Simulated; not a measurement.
# S4Tl3Ta, r2SCAN: a self-consistent calculation at fixed positions

Program: an electronic-structure code (development build), plane waves with its own PAW datasets. The cell is strained, with displaced atoms. It was generated, and needn't be a real material.

## Input

Lengths are in Å, energies in eV and positions fractional. Keys for the starting density, mixing and convergence are left out.

```yaml
crystal:
  lattice:
    - [-3.867724, 3.914435, 3.899326]
    - [3.865935, -3.889248, 3.87235]
    - [3.852596, 3.87412, -3.874139]
  atoms:
    - { symbol: S, position: [0.36636, 0.365876, 0.349213] }
    - { symbol: S, position: [0.663872, 0.01249, 0.018812] }
    - { symbol: S, position: [0.003709, 0.975906, 0.654403] }
    - { symbol: S, position: [0.996855, 0.637647, 0.996571] }
    - { symbol: Tl, position: [0.012196, 0.522889, 0.535768] }
    - { symbol: Tl, position: [0.527646, 0.977505, 0.516474] }
    - { symbol: Tl, position: [0.506949, 0.523391, 0.036913] }
    - { symbol: Ta, position: [0.008269, 0.995404, 0.994776] }
kpoints:
  mp_grid: { grid: [3, 4, 4], shift: [0.0, 0.0, 0.5] }
magnetization:
  spin_polarized: false
scf:
  occupations: { method: fermi_dirac }
  lower_state_search: "off"
hamiltonian:
  pseudopotentials: { kind: paw }
  xc: r2scan
basis:
  ecutwfc: 500
```

## Result

- Free energy: -47949.2351 eV per cell, -5993.6544 eV per atom (its zero depends on the PAW datasets)
- Energy extrapolated to zero smearing: -47949.2351 eV per cell
- Valence electrons: 76
- k-points at the start of the run: 24
- Spin: not polarised

Electrons near each atom are the smooth valence density's integral over a sphere (radii in Å: S 1.32, Tl 1.40, Ta 1.40). The spheres may overlap, only waves up to 11 Å⁻¹ are summed, and the values aren't ionic charges.

| Atom | Electrons |
|---|---|
| S 1 | 5.27 |
| S 2 | 5.27 |
| S 3 | 5.43 |
| S 4 | 5.29 |
| Tl 5 | 11.17 |
| Tl 6 | 11.15 |
| Tl 7 | 11.16 |
| Ta 8 | 11.22 |

Long-wave Fourier components of the smooth valence density, as the integral over the cell of the density times exp(-iG·r), in electrons:

| h k l | d, Å | Re | Im |
|---|---|---|---|
| 1 0 0 | 5.519 | 3.75 | 1.43 |
| 1 -1 0 | 5.493 | 3.86 | 2.14 |
| 0 1 -1 | 5.484 | 4.58 | -3.45 |
| 1 0 -1 | 5.478 | 3.83 | -5.63 |
| 0 1 0 | 5.475 | 3.00 | 5.15 |
| 0 0 1 | 5.472 | 3.85 | 0.89 |
| 1 -1 1 | 3.894 | 25.6 | -5.63 |
| 1 1 -1 | 3.886 | 25.3 | 0.67 |
| 1 -1 -1 | 3.859 | 23.3 | 2.81 |
| 2 -1 0 | 3.185 | -3.46 | -12.4 |
| 2 0 -1 | 3.180 | -2.50 | -5.61 |
| 1 0 1 | 3.176 | -0.72 | 10.2 |
| 1 1 0 | 3.175 | -1.13 | 8.38 |
| 1 -2 1 | 3.171 | -1.71 | 3.96 |

This state isn't known to be the ground state.
